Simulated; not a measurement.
# SbSe4Na3, BLYP: a self-consistent calculation at fixed positions

Program: an electronic-structure code (development build), plane waves with its own PAW datasets. The cell is strained, with displaced atoms. It was generated, and needn't be a real material.

## Input

Lengths are in Å, energies in eV and positions fractional. Keys for the starting density, mixing and convergence are left out.

```yaml
crystal:
  lattice:
    - [-3.75705, 3.849303, 3.808163]
    - [3.859962, -3.859976, 3.921748]
    - [3.797219, 3.900145, -3.818836]
  atoms:
    - { symbol: Sb, position: [0.009896, 0.001613, 0.000404] }
    - { symbol: Se, position: [0.385076, 0.380522, 0.376737] }
    - { symbol: Se, position: [0.615157, 0.998505, 0.997547] }
    - { symbol: Se, position: [0.994895, 0.997582, 0.613322] }
    - { symbol: Se, position: [0.005829, 0.627235, 0.007188] }
    - { symbol: Na, position: [0.000225, 0.503335, 0.50451] }
    - { symbol: Na, position: [0.497415, 0.999848, 0.495975] }
    - { symbol: Na, position: [0.492932, 0.493496, 0.996288] }
kpoints:
  mp_grid: { grid: [4, 3, 4], shift: [0.5, 0.5, 0.5] }
magnetization:
  spin_polarized: false
scf:
  occupations: { method: fermi_dirac }
  lower_state_search: "off"
hamiltonian:
  pseudopotentials: { kind: paw }
  xc: blyp
basis:
  ecutwfc: 420
```

## Result

- Free energy: -32896.2611 eV per cell, -4112.0326 eV per atom (its zero depends on the PAW datasets)
- Energy extrapolated to zero smearing: -32896.2601 eV per cell
- Valence electrons: 106
- k-points at the start of the run: 24
- Spin: not polarised

Electrons near each atom are the smooth valence density's integral over a sphere (radii in Å: Sb 1.40, Se 1.40, Na 1.40). The spheres may overlap, only waves up to 11 Å⁻¹ are summed, and the values aren't ionic charges.

| Atom | Electrons |
|---|---|
| Sb 1 | 13.15 |
| Se 2 | 14.98 |
| Se 3 | 14.96 |
| Se 4 | 14.98 |
| Se 5 | 14.99 |
| Na 6 | 8.16 |
| Na 7 | 8.18 |
| Na 8 | 8.17 |

Long-wave Fourier components of the smooth valence density, as the integral over the cell of the density times exp(-iG·r), in electrons:

| h k l | d, Å | Re | Im |
|---|---|---|---|
| 0 1 0 | 5.513 | 12.5 | 0.57 |
| 0 1 -1 | 5.480 | 11.8 | -0.13 |
| 0 0 1 | 5.475 | 11.8 | -0.89 |
| 1 0 0 | 5.464 | 11.4 | -1.29 |
| 1 -1 0 | 5.418 | 11.8 | -1.34 |
| 1 0 -1 | 5.367 | 11.6 | -1.84 |
| 1 -1 1 | 3.875 | -5.65 | -0.61 |
| 1 1 -1 | 3.864 | -4.77 | 0.30 |
| 1 -1 -1 | 3.827 | -3.75 | -0.24 |
| 1 1 0 | 3.183 | -1.40 | 27.8 |
| 1 0 1 | 3.178 | -2.92 | 24.5 |
| 0 2 -1 | 3.178 | -2.95 | -26.2 |
| 0 1 1 | 3.174 | -2.01 | 26.4 |
| 1 -2 1 | 3.162 | -2.76 | 26.1 |

This state isn't known to be the ground state.
